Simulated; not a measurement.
# YGa4Dy2, a composed functional +U: a self-consistent calculation at fixed positions

Program: an electronic-structure code (development build), plane waves with its own PAW datasets. The cell is a known structure type with other elements put in, at an estimated volume. It was generated, and needn't be a real material.

## Input

Lengths are in Å, energies in eV and positions fractional. Keys for the starting density, mixing and convergence are left out.

```yaml
crystal:
  lattice:
    - [-3.535033, 3.535033, 2.888278]
    - [3.535033, -3.535033, 2.888278]
    - [3.535033, 3.535033, -2.888278]
  atoms:
    - { symbol: "Y", position: [0.0, 0.0, 0.0] }
    - { symbol: Ga, position: [0.303, 0.303, 0.606] }
    - { symbol: Ga, position: [0.303, 0.697, 0.0] }
    - { symbol: Ga, position: [0.697, 0.697, 0.394] }
    - { symbol: Ga, position: [0.697, 0.303, 0.0] }
    - { symbol: Dy, position: [0.75, 0.25, 0.5] }
    - { symbol: Dy, position: [0.25, 0.75, 0.5] }
kpoints:
  mp_grid: { grid: [4, 4, 4], shift: [0.5, 0.5, 0.5] }
magnetization:
  spin_polarized: false
scf:
  occupations: { method: fermi_dirac, width: 0.0378 }
hamiltonian:
  pseudopotentials: { kind: paw }
  xc: { exchange: slater, correlation: lda }
  hubbard:
    projectors: all-electron-ortho-atomic
    sites: [{ species: "Y", l: d, u_eff: 5.88 }]
basis:
  ecutwfc: 420
```

## Result

- Free energy: -39347.8956 eV per cell, -5621.1279 eV per atom (its zero depends on the PAW datasets)
- Energy extrapolated to zero smearing: -39347.7449 eV per cell
- Valence electrons: 103
- k-points at the start of the run: 11
- Spin: not polarised

Electrons near each atom are the smooth valence density's integral over a sphere (radii in Å: Y 1.40, Ga 1.40, Dy 1.40). The spheres may overlap, only waves up to 11 Å⁻¹ are summed, and the values aren't ionic charges.

| Atom | Electrons |
|---|---|
| Y 1 | 8.63 |
| Ga 2 | 12.13 |
| Ga 3 | 12.13 |
| Ga 4 | 12.13 |
| Ga 5 | 12.13 |
| Dy 6 | 18.18 |
| Dy 7 | 18.18 |

Eigenvalues of the Hubbard occupation matrices (for one spin):

- Y 1 4d: 0.10 0.10 0.11 0.14 0.21

Long-wave Fourier components of the smooth valence density, as its integral over the cell times exp(-iG·r), in electrons:

| h k l | d, Å | Re | Im |
|---|---|---|---|
| 0 0 1 | 4.999 | -20.5 | 0.00 |
| 1 -1 0 | 4.999 | -20.5 | 0.00 |
| 0 1 0 | 4.473 | -6.88 | 0.00 |
| 0 1 -1 | 4.473 | -6.88 | 0.00 |
| 1 0 0 | 4.473 | -6.88 | 0.00 |
| 1 0 -1 | 4.473 | -6.88 | 0.00 |
| 1 -1 1 | 3.535 | 3.04 | 0.00 |
| 1 -1 -1 | 3.535 | 3.04 | 0.00 |
| 1 1 -1 | 2.888 | 16.1 | 0.00 |
| 0 1 1 | 2.773 | 13.6 | 0.00 |
| 0 1 -2 | 2.773 | 13.6 | 0.00 |
| 1 0 1 | 2.773 | 13.6 | 0.00 |
| 1 0 -2 | 2.773 | 13.6 | 0.00 |
| 1 -2 0 | 2.773 | 13.6 | 0.00 |

This state isn't known to be the ground state.
